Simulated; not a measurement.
# Cl12Os3, r2SCAN: a self-consistent calculation at fixed positions

Program: an electronic-structure code (development build), plane waves with its own PAW datasets. The cell is a slab in vacuum. It was generated, and needn't be a real material.

## Input

Lengths are in Å, energies in eV and positions fractional. Keys for the starting density, mixing and convergence are left out.

```yaml
crystal:
  lattice:
    - [3.682096, 0.0, 0.0]
    - [0.013251, 5.791542, 0.0]
    - [0.0, 0.0, 31.5008344]
  atoms:
    - { symbol: Cl, position: [0.436118, 0.743701, 0.35507408] }
    - { symbol: Cl, position: [0.334404, 0.684994, 0.53806337] }
    - { symbol: Cl, position: [0.258732, 0.611045, 0.71461551] }
    - { symbol: Cl, position: [0.470522, 0.164519, 0.29171622] }
    - { symbol: Cl, position: [0.370341, 0.066744, 0.47042543] }
    - { symbol: Cl, position: [0.291691, 0.004498, 0.64472725] }
    - { symbol: Os, position: [0.933367, 0.963918, 0.32534787] }
    - { symbol: Os, position: [0.864047, 0.876331, 0.50167132] }
    - { symbol: Os, position: [0.745025, 0.811063, 0.6771279] }
    - { symbol: Cl, position: [0.930226, 0.21618, 0.37721324] }
    - { symbol: Cl, position: [0.839679, 0.170443, 0.5554067] }
    - { symbol: Cl, position: [0.726602, 0.0574, 0.73016588] }
    - { symbol: Cl, position: [0.98116, 0.687221, 0.26983412] }
    - { symbol: Cl, position: [0.886718, 0.619937, 0.45202546] }
    - { symbol: Cl, position: [0.779922, 0.55862, 0.62851192] }
kpoints:
  mp_grid: { grid: [5, 3, 1], shift: [0.0, 0.0, 0.0] }
magnetization:
  spin_polarized: false
scf:
  occupations: { method: methfessel_paxton, width: 0.0292 }
  lower_state_search: "off"
hamiltonian:
  pseudopotentials: { kind: paw }
  xc: r2scan
efield:
  axis: 3
  dipole_correction: true
  amplitude: 0.242
basis:
  ecutwfc: 500
```

## Result

- Free energy: -47201.6862 eV per cell, -3146.7791 eV per atom (its zero depends on the PAW datasets)
- Energy extrapolated to zero smearing: -47201.6862 eV per cell
- Valence electrons: 132
- k-points at the start of the run: 8
- Spin: not polarised

Electrons near each atom are the smooth valence density's integral over a sphere (radii in Å: Cl 1.28, Os 1.40). The spheres may overlap, only waves up to 11 Å⁻¹ are summed, and the values aren't ionic charges.

| Atom | Electrons |
|---|---|
| Cl 1 | 6.23 |
| Cl 2 | 6.24 |
| Cl 3 | 6.22 |
| Cl 4 | 6.25 |
| Cl 5 | 6.30 |
| Cl 6 | 6.30 |
| Os 7 | 14.82 |
| Os 8 | 14.91 |
| Os 9 | 15.07 |
| Cl 10 | 6.28 |
| Cl 11 | 6.17 |
| Cl 12 | 6.28 |
| Cl 13 | 6.17 |
| Cl 14 | 6.32 |
| Cl 15 | 6.36 |

Long-wave Fourier components of the smooth valence density, as its integral over the cell times exp(-iG·r), in electrons:

| h k l | d, Å | Re | Im |
|---|---|---|---|
| 0 0 1 | 31.501 | -80.3 | 1.13 |
| 0 0 2 | 15.750 | -8.52 | -0.74 |
| 0 0 3 | 10.500 | 31.7 | 0.23 |
| 0 0 4 | 7.875 | 12.4 | -1.28 |
| 0 0 5 | 6.300 | -46.6 | 2.59 |
| 0 1 0 | 5.792 | 32.2 | 30.7 |
| 0 1 1 | 5.696 | -28.8 | -24.5 |
| 0 1 -1 | 5.696 | -10.8 | -12.8 |
| 0 1 2 | 5.436 | 7.07 | 5.27 |
| 0 1 -2 | 5.436 | -11.6 | -9.32 |
| 0 0 6 | 5.250 | 34.5 | -1.84 |
| 0 1 3 | 5.071 | 9.36 | 5.52 |
| 0 1 -3 | 5.071 | 7.83 | 7.28 |
| 0 1 4 | 4.666 | -5.35 | -0.49 |

This state isn't known to be the ground state.
